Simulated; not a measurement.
# Hg2S4O10, r2SCAN: a self-consistent calculation at fixed positions

Program: an electronic-structure code (development build), plane waves with its own PAW datasets. The cell is a known structure type with other elements put in, at an estimated volume. It was generated, and needn't be a real material.

## Input

Lengths are in Å, energies in eV and positions fractional. Keys for the starting density, mixing and convergence are left out.

```yaml
crystal:
  lattice:
    - [3.894927, 5.494352, 0.0]
    - [3.894927, -5.494352, 0.0]
    - [2.867228, 0.0, -5.092666]
  atoms:
    - { symbol: Hg, position: [0.58867, 0.41133, 0.75] }
    - { symbol: Hg, position: [0.41133, 0.58867, 0.25] }
    - { symbol: S, position: [0.28494, 0.00388, 0.38141] }
    - { symbol: S, position: [0.99612, 0.71506, 0.11859] }
    - { symbol: S, position: [0.71506, 0.99612, 0.61859] }
    - { symbol: S, position: [0.00388, 0.28494, 0.88141] }
    - { symbol: O, position: [0.4752, 0.9204, 0.2771] }
    - { symbol: O, position: [0.0796, 0.5248, 0.2229] }
    - { symbol: O, position: [0.5248, 0.0796, 0.7229] }
    - { symbol: O, position: [0.9204, 0.4752, 0.7771] }
    - { symbol: O, position: [0.4043, 0.2749, 0.1825] }
    - { symbol: O, position: [0.7251, 0.5957, 0.3175] }
    - { symbol: O, position: [0.5957, 0.7251, 0.8175] }
    - { symbol: O, position: [0.2749, 0.4043, 0.6825] }
    - { symbol: O, position: [0.0865, 0.9135, 0.25] }
    - { symbol: O, position: [0.9135, 0.0865, 0.75] }
kpoints:
  mp_grid: { grid: [3, 3, 4], shift: [0.5, 0.5, 0.0] }
magnetization:
  spin_polarized: false
scf:
  occupations: { method: methfessel_paxton, width: 0.2741 }
  lower_state_search: "off"
hamiltonian:
  pseudopotentials: { kind: paw }
  xc: r2scan
basis:
  ecutwfc: 500
```

## Result

- Free energy: -36950.4524 eV per cell, -2309.4033 eV per atom (its zero depends on the PAW datasets)
- Energy extrapolated to zero smearing: -36950.4524 eV per cell
- Valence electrons: 124
- k-points at the start of the run: 14
- Spin: not polarised

Electrons near each atom are the smooth valence density's integral over a sphere (radii in Å: Hg 1.40, S 1.32, O 0.95). The spheres may overlap, only waves up to 11 Å⁻¹ are summed, and the values aren't ionic charges.

| Atom | Electrons |
|---|---|
| Hg 1 | 18.64 |
| Hg 2 | 18.64 |
| S 3 | 6.70 |
| S 4 | 6.70 |
| S 5 | 6.70 |
| S 6 | 6.70 |
| O 7 | 5.78 |
| O 8 | 5.78 |
| O 9 | 5.78 |
| O 10 | 5.78 |
| O 11 | 5.80 |
| O 12 | 5.80 |
| O 13 | 5.80 |
| O 14 | 5.80 |
| O 15 | 5.77 |
| O 16 | 5.77 |

Long-wave Fourier components of the smooth valence density, as its integral over the cell times exp(-iG·r), in electrons:

| h k l | d, Å | Re | Im |
|---|---|---|---|
| 0 1 0 | 5.775 | -24.8 | 0.00 |
| 1 0 0 | 5.775 | -24.8 | 0.00 |
| 1 -1 0 | 5.494 | 11.1 | 0.00 |
| 0 1 1 | 4.990 | 23.0 | 0.00 |
| 1 0 1 | 4.990 | -23.0 | 0.00 |
| 1 -1 1 | 3.735 | 2.67 | 0.00 |
| 1 -1 -1 | 3.735 | -2.67 | 0.00 |
| 1 1 0 | 3.394 | 11.0 | 0.00 |
| 1 -2 0 | 3.224 | -3.90 | 0.00 |
| 2 -1 0 | 3.224 | -3.90 | 0.00 |
| 0 1 -1 | 3.212 | -28.9 | 0.00 |
| 1 0 -1 | 3.212 | 28.9 | 0.00 |
| 0 2 1 | 3.135 | -28.5 | 0.00 |
| 2 0 1 | 3.135 | 28.5 | 0.00 |

This state isn't known to be the ground state.
